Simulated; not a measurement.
# S8Yb2P2, r2SCAN: a self-consistent calculation at fixed positions

Program: an electronic-structure code (development build), plane waves with its own PAW datasets. The cell is a known structure type with other elements put in, then strained and with its atoms displaced. It was generated, and needn't be a real material.

## Input

Lengths are in Å, energies in eV and positions fractional. Keys for the starting density, mixing and convergence are left out.

```yaml
crystal:
  lattice:
    - [-4.194566, 4.094671, 3.485186]
    - [4.216173, -4.225582, 3.65908]
    - [4.105861, 4.136877, -3.634444]
  atoms:
    - { symbol: S, position: [0.726294, 0.771408, 0.959255] }
    - { symbol: S, position: [0.770329, 0.326092, 0.054998] }
    - { symbol: S, position: [0.352489, 0.81427, 0.559772] }
    - { symbol: S, position: [0.797244, 0.725145, 0.439114] }
    - { symbol: S, position: [0.287905, 0.227688, 0.054387] }
    - { symbol: S, position: [0.212939, 0.270396, 0.571479] }
    - { symbol: S, position: [0.650275, 0.214978, 0.437804] }
    - { symbol: S, position: [0.220305, 0.638347, 0.922181] }
    - { symbol: Yb, position: [0.873536, 0.139018, 0.750479] }
    - { symbol: Yb, position: [0.117981, 0.902641, 0.250343] }
    - { symbol: P, position: [0.64399, 0.379866, 0.241553] }
    - { symbol: P, position: [0.386698, 0.618006, 0.754787] }
kpoints:
  mp_grid: { grid: [4, 4, 3], shift: [0.0, 0.0, 0.5] }
magnetization:
  spin_polarized: false
scf:
  occupations: { method: cold, width: 0.0502 }
  lower_state_search: standard
hamiltonian:
  pseudopotentials: { kind: paw }
  xc: r2scan
basis:
  ecutwfc: 500
```

## Result

- Free energy: -36383.7168 eV per cell, -3031.9764 eV per atom (its zero depends on the PAW datasets)
- Energy extrapolated to zero smearing: -36383.7167 eV per cell
- Valence electrons: 106
- k-points at the start of the run: 26
- Spin: not polarised

Electrons near each atom are the smooth valence density's integral over a sphere (radii in Å: S 1.32, Yb 1.40, P 1.39). The spheres may overlap, only waves up to 11 Å⁻¹ are summed, and the values aren't ionic charges.

| Atom | Electrons |
|---|---|
| S 1 | 5.79 |
| S 2 | 5.87 |
| S 3 | 5.38 |
| S 4 | 5.61 |
| S 5 | 5.64 |
| S 6 | 5.72 |
| S 7 | 5.59 |
| S 8 | 5.75 |
| Yb 9 | 22.07 |
| Yb 10 | 22.14 |
| P 11 | 6.50 |
| P 12 | 6.26 |

Long-wave Fourier components of the smooth valence density, as its integral over the cell times exp(-iG·r), in electrons:

| h k l | d, Å | Re | Im |
|---|---|---|---|
| 1 -1 0 | 5.913 | 2.73 | -0.52 |
| 0 0 1 | 5.789 | 0.54 | 0.43 |
| 0 1 -1 | 5.492 | -22.8 | 3.53 |
| 0 1 0 | 5.433 | 22.8 | -4.92 |
| 1 0 -1 | 5.404 | 18.5 | 1.42 |
| 1 0 0 | 5.298 | 21.5 | 1.30 |
| 1 -1 -1 | 4.160 | 48.2 | 6.92 |
| 1 -1 1 | 4.113 | -46.0 | -4.74 |
| 1 1 -1 | 3.570 | 1.36 | 1.03 |
| 1 -2 1 | 3.347 | -16.5 | -9.44 |
| 1 -2 0 | 3.346 | -13.5 | -7.58 |
| 0 1 -2 | 3.295 | -15.3 | 4.07 |
| 2 -1 -1 | 3.288 | 17.1 | 5.06 |
| 1 0 -2 | 3.287 | -17.8 | -0.34 |

This state isn't known to be the ground state.
